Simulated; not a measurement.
# Sn4Ni4Sc4, PBE: a self-consistent calculation at fixed positions

Program: an electronic-structure code (development build), plane waves with its own PAW datasets. The cell is strained, with displaced atoms. It was generated, and needn't be a real material.

## Input

Lengths are in Å, energies in eV and positions fractional. Keys for the starting density, mixing and convergence are left out.

```yaml
crystal:
  lattice:
    - [6.75645, -0.014535, 0.009238]
    - [-0.009507, 4.456776, 0.004955]
    - [0.010508, 0.008619, 7.708017]
  atoms:
    - { symbol: Sn, position: [0.226914, 0.239896, 0.601195] }
    - { symbol: Sn, position: [0.271751, 0.740934, 0.093911] }
    - { symbol: Sn, position: [0.716707, 0.201555, 0.905055] }
    - { symbol: Sn, position: [0.82527, 0.735883, 0.401608] }
    - { symbol: Ni, position: [0.79118, 0.27178, 0.590571] }
    - { symbol: Ni, position: [0.671382, 0.738007, 0.068647] }
    - { symbol: Ni, position: [0.312748, 0.27751, 0.96603] }
    - { symbol: Ni, position: [0.150444, 0.748297, 0.429836] }
    - { symbol: Sc, position: [0.47823, 0.239461, 0.271719] }
    - { symbol: Sc, position: [0.97714, 0.703295, 0.762928] }
    - { symbol: Sc, position: [0.003024, 0.280631, 0.221351] }
    - { symbol: Sc, position: [0.417599, 0.785998, 0.70974] }
kpoints:
  mp_grid: { grid: [3, 4, 3], shift: [0.5, 0.0, 0.5] }
magnetization:
  spin_polarized: false
scf:
  occupations: { method: fermi_dirac }
  lower_state_search: "off"
hamiltonian:
  pseudopotentials: { kind: paw }
  xc: pbe
basis:
  ecutwfc: 420
```

## Result

- Free energy: -56003.4368 eV per cell, -4666.9531 eV per atom (its zero depends on the PAW datasets)
- Energy extrapolated to zero smearing: -56003.3136 eV per cell
- Valence electrons: 172
- k-points at the start of the run: 19
- Spin: not polarised

Electrons near each atom are the smooth valence density's integral over a sphere (radii in Å: Sn 1.40, Ni 1.38, Sc 1.40). The spheres may overlap, only waves up to 11 Å⁻¹ are summed, and the values aren't ionic charges.

| Atom | Electrons |
|---|---|
| Sn 1 | 12.53 |
| Sn 2 | 12.57 |
| Sn 3 | 12.47 |
| Sn 4 | 12.61 |
| Ni 5 | 17.58 |
| Ni 6 | 17.56 |
| Ni 7 | 17.77 |
| Ni 8 | 17.95 |
| Sc 9 | 9.46 |
| Sc 10 | 9.54 |
| Sc 11 | 9.53 |
| Sc 12 | 9.58 |

Long-wave Fourier components of the smooth valence density, as its integral over the cell times exp(-iG·r), in electrons:

| h k l | d, Å | Re | Im |
|---|---|---|---|
| 0 0 1 | 7.708 | 1.63 | -1.46 |
| 1 0 0 | 6.756 | 4.14 | -4.31 |
| 1 0 1 | 5.088 | -31.9 | -2.17 |
| 1 0 -1 | 5.074 | -25.3 | 0.14 |
| 0 1 0 | 4.457 | -5.49 | 0.42 |
| 0 1 1 | 3.862 | 16.6 | -1.09 |
| 0 1 -1 | 3.854 | -17.5 | -5.35 |
| 0 0 2 | 3.854 | 24.5 | -10.5 |
| 1 -1 0 | 3.728 | -7.01 | -7.62 |
| 1 1 0 | 3.713 | -3.86 | 8.30 |
| 2 0 0 | 3.378 | -42.2 | 4.71 |
| 1 -1 -1 | 3.356 | 23.3 | 23.4 |
| 1 -1 1 | 3.355 | 18.8 | 4.79 |
| 1 0 2 | 3.352 | -0.75 | 5.28 |

This state isn't known to be the ground state.
